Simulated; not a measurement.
# Mn2O6Sr2, r2SCAN +U: a self-consistent calculation at fixed positions

Program: an electronic-structure code (development build), plane waves with its own PAW datasets. The cell is a known structure type with other elements put in, at an estimated volume. It was generated, and needn't be a real material.

## Input

Lengths are in Å, energies in eV and positions fractional. Keys for the starting density, mixing and convergence are left out.

```yaml
crystal:
  lattice:
    - [0.0, 3.81926236, 3.81926236]
    - [3.81926236, 0.0, 3.81926236]
    - [3.81926236, 3.81926236, 0.0]
  atoms:
    - { symbol: Mn, position: [0.0, 0.0, 0.0], spin: 3.0 }
    - { symbol: Mn, position: [0.5, 0.5, 0.5], spin: -3.0 }
    - { symbol: O, position: [0.75, 0.25, 0.25] }
    - { symbol: O, position: [0.25, 0.75, 0.75] }
    - { symbol: O, position: [0.25, 0.75, 0.25] }
    - { symbol: O, position: [0.75, 0.25, 0.75] }
    - { symbol: O, position: [0.25, 0.25, 0.75] }
    - { symbol: O, position: [0.75, 0.75, 0.25] }
    - { symbol: Sr, position: [0.25, 0.25, 0.25] }
    - { symbol: Sr, position: [0.75, 0.75, 0.75] }
kpoints:
  mp_grid: { grid: [4, 4, 4], shift: [0.0, 0.0, 0.0] }
magnetization:
  spin_polarized: true
scf:
  occupations: { method: gaussian, width: 0.0871 }
hamiltonian:
  pseudopotentials: { kind: paw }
  xc: r2scan
  hubbard:
    projectors: all-electron-ortho-atomic
    sites: [{ species: Mn, l: d, u_eff: 2.31 }]
basis:
  ecutwfc: 500
```

## Result

- Free energy: -18336.8463 eV per cell, -1833.6846 eV per atom (its zero depends on the PAW datasets)
- Energy extrapolated to zero smearing: -18336.8463 eV per cell
- Valence electrons: 86
- k-points at the start of the run: 8
- Spin: collinear
- Total spin moment of the cell: about 0.0 μB

Electrons near each atom are the smooth valence density's integral over a sphere (radii in Å: Mn 1.40, O 0.95, Sr 1.40). The spheres may overlap, only waves up to 11 Å⁻¹ are summed, and the values aren't ionic charges. The spin moments are the program's own, from other spheres that don't overlap.

| Atom | Electrons | Spin moment, μB |
|---|---|---|
| Mn 1 | 15.61 | 2.58 |
| Mn 2 | 15.61 | -2.58 |
| O 3 | 5.76 | 0.00 |
| O 4 | 5.76 | 0.00 |
| O 5 | 5.76 | 0.00 |
| O 6 | 5.76 | 0.00 |
| O 7 | 5.76 | 0.00 |
| O 8 | 5.76 | 0.00 |
| Sr 9 | 8.08 | 0.00 |
| Sr 10 | 8.08 | 0.00 |

Long-wave Fourier components of the smooth valence density, as its integral over the cell times exp(-iG·r), in electrons:

| h k l | d, Å | Re | Im |
|---|---|---|---|
| 0 1 1 | 3.819 | 21.1 | 0.00 |
| 1 0 1 | 3.819 | 21.1 | 0.00 |
| 1 1 0 | 3.819 | 21.1 | 0.00 |
| 0 1 -1 | 2.701 | 18.6 | 0.00 |
| 1 0 -1 | 2.701 | 18.6 | 0.00 |
| 1 1 2 | 2.701 | 18.6 | 0.00 |
| 1 -1 0 | 2.701 | 18.6 | 0.00 |
| 1 2 1 | 2.701 | 18.6 | 0.00 |
| 2 1 1 | 2.701 | 18.6 | 0.00 |
| 0 0 2 | 2.205 | -10.2 | 0.00 |
| 0 2 0 | 2.205 | -10.2 | 0.00 |
| 2 0 0 | 2.205 | -10.2 | 0.00 |
| 2 2 2 | 2.205 | -10.2 | 0.00 |
| 0 2 2 | 1.910 | 35.2 | 0.00 |

This state isn't known to be the ground state.
